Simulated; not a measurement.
# ZnWO6Sr2, r2SCAN: a self-consistent calculation at fixed positions

Program: an electronic-structure code (development build), plane waves with its own PAW datasets. The cell is strained, with displaced atoms. It was generated, and needn't be a real material.

## Input

Lengths are in Å, energies in eV and positions fractional. Keys for the starting density, mixing and convergence are left out.

```yaml
crystal:
  lattice:
    - [-0.006423, 4.095645, 3.772724]
    - [3.898355, -0.023071, 3.789371]
    - [3.843527, 4.057464, 0.031757]
  atoms:
    - { symbol: Zn, position: [0.535649, 0.495201, 0.489796] }
    - { symbol: W, position: [0.0022, 0.968298, 0.030086] }
    - { symbol: O, position: [0.702967, 0.269202, 0.300018] }
    - { symbol: O, position: [0.268871, 0.723592, 0.26402] }
    - { symbol: O, position: [0.271024, 0.757503, 0.680666] }
    - { symbol: O, position: [0.727947, 0.241445, 0.737244] }
    - { symbol: O, position: [0.286235, 0.264713, 0.721219] }
    - { symbol: O, position: [0.708935, 0.736992, 0.254976] }
    - { symbol: Sr, position: [0.259236, 0.279413, 0.239415] }
    - { symbol: Sr, position: [0.735819, 0.702606, 0.764243] }
kpoints:
  mp_grid: { grid: [4, 4, 4], shift: [0.5, 0.0, 0.5] }
magnetization:
  spin_polarized: false
scf:
  occupations: { method: cold, width: 0.0287 }
  lower_state_search: "off"
hamiltonian:
  pseudopotentials: { kind: paw }
  xc: r2scan
basis:
  ecutwfc: 500
```

## Result

- Free energy: -24245.8981 eV per cell, -2424.5898 eV per atom (its zero depends on the PAW datasets)
- Energy extrapolated to zero smearing: -24245.8981 eV per cell
- Valence electrons: 82
- k-points at the start of the run: 32
- Spin: not polarised

Electrons near each atom are the smooth valence density's integral over a sphere (radii in Å: Zn 1.40, W 1.40, O 0.95, Sr 1.40). The spheres may overlap, only waves up to 11 Å⁻¹ are summed, and the values aren't ionic charges.

| Atom | Electrons |
|---|---|
| Zn 1 | 15.23 |
| W 2 | 12.24 |
| O 3 | 5.82 |
| O 4 | 5.70 |
| O 5 | 5.72 |
| O 6 | 5.73 |
| O 7 | 5.70 |
| O 8 | 5.92 |
| Sr 9 | 8.08 |
| Sr 10 | 8.08 |

Long-wave Fourier components of the smooth valence density, as its integral over the cell times exp(-iG·r), in electrons:

| h k l | d, Å | Re | Im |
|---|---|---|---|
| 0 1 0 | 4.542 | -5.24 | 1.31 |
| 1 0 0 | 4.514 | -6.91 | 1.81 |
| 1 1 1 | 4.509 | -2.85 | 0.96 |
| 0 0 1 | 4.458 | -5.03 | -2.64 |
| 1 0 1 | 4.088 | 16.3 | -1.11 |
| 0 1 1 | 3.874 | 17.5 | 2.46 |
| 1 1 0 | 3.765 | 17.1 | 0.13 |
| 1 -1 0 | 2.834 | 14.5 | -4.18 |
| 1 1 2 | 2.790 | 15.6 | -1.88 |
| 2 1 1 | 2.775 | 14.6 | -2.94 |
| 0 1 -1 | 2.764 | 13.1 | 1.27 |
| 1 2 1 | 2.717 | 13.2 | 2.74 |
| 1 0 -1 | 2.683 | 15.1 | -0.49 |
| 1 -1 1 | 2.444 | 2.73 | -0.88 |

This state isn't known to be the ground state.
